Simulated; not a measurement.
# ZrMn2Si2, PBE: a self-consistent calculation at fixed positions

Program: an electronic-structure code (development build), plane waves with its own PAW datasets. The cell is a known structure type with other elements put in, then strained and with its atoms displaced. It was generated, and needn't be a real material.

## Input

Lengths are in Å, energies in eV and positions fractional. Keys for the starting density, mixing and convergence are left out.

```yaml
crystal:
  lattice:
    - [0.097089, 3.859145, -0.060865]
    - [3.673297, 0.097089, 0.055377]
    - [1.812568, 2.05794, -5.058191]
  atoms:
    - { symbol: Zr, position: [0.997514, 0.000464, 0.000592] }
    - { symbol: Mn, position: [0.737085, 0.251723, 0.50148] }
    - { symbol: Mn, position: [0.263853, 0.737176, 0.49303] }
    - { symbol: Si, position: [0.375248, 0.3691, 0.247293] }
    - { symbol: Si, position: [0.631817, 0.633226, 0.735427] }
kpoints:
  mp_grid: { grid: [5, 5, 4], shift: [0.0, 0.0, 0.5] }
magnetization:
  spin_polarized: false
scf:
  occupations: { method: fermi_dirac }
  lower_state_search: "off"
hamiltonian:
  pseudopotentials: { kind: paw }
  xc: pbe
basis:
  ecutwfc: 420
```

## Result

- Free energy: -13255.3565 eV per cell, -2651.0713 eV per atom (its zero depends on the PAW datasets)
- Energy extrapolated to zero smearing: -13255.2493 eV per cell
- Valence electrons: 50
- k-points at the start of the run: 50
- Spin: not polarised

Electrons near each atom are the smooth valence density's integral over a sphere (radii in Å: Zr 1.40, Mn 1.40, Si 1.40). The spheres may overlap, only waves up to 11 Å⁻¹ are summed, and the values aren't ionic charges.

| Atom | Electrons |
|---|---|
| Zr 1 | 9.93 |
| Mn 2 | 15.26 |
| Mn 3 | 15.26 |
| Si 4 | 4.09 |
| Si 5 | 4.16 |

Long-wave Fourier components of the smooth valence density, as its integral over the cell times exp(-iG·r), in electrons:

| h k l | d, Å | Re | Im |
|---|---|---|---|
| 0 0 1 | 5.052 | -17.3 | -0.49 |
| 1 0 1 | 3.641 | 6.15 | 0.03 |
| 1 0 0 | 3.562 | 2.82 | 0.17 |
| 0 1 0 | 3.483 | 3.73 | -0.04 |
| 0 1 1 | 3.415 | 6.26 | -0.07 |
| 1 1 1 | 2.729 | -12.7 | -0.88 |
| 1 -1 0 | 2.590 | -12.5 | 0.78 |
| 1 0 2 | 2.578 | 5.30 | 0.11 |
| 0 0 2 | 2.526 | 21.9 | 0.45 |
| 0 1 -1 | 2.520 | 5.93 | -0.06 |
| 1 0 -1 | 2.496 | 7.52 | -0.02 |
| 0 1 2 | 2.444 | 3.38 | -0.10 |
| 1 1 2 | 2.402 | 21.9 | 1.20 |
| 1 1 0 | 2.401 | 21.9 | 0.63 |

This state isn't known to be the ground state.
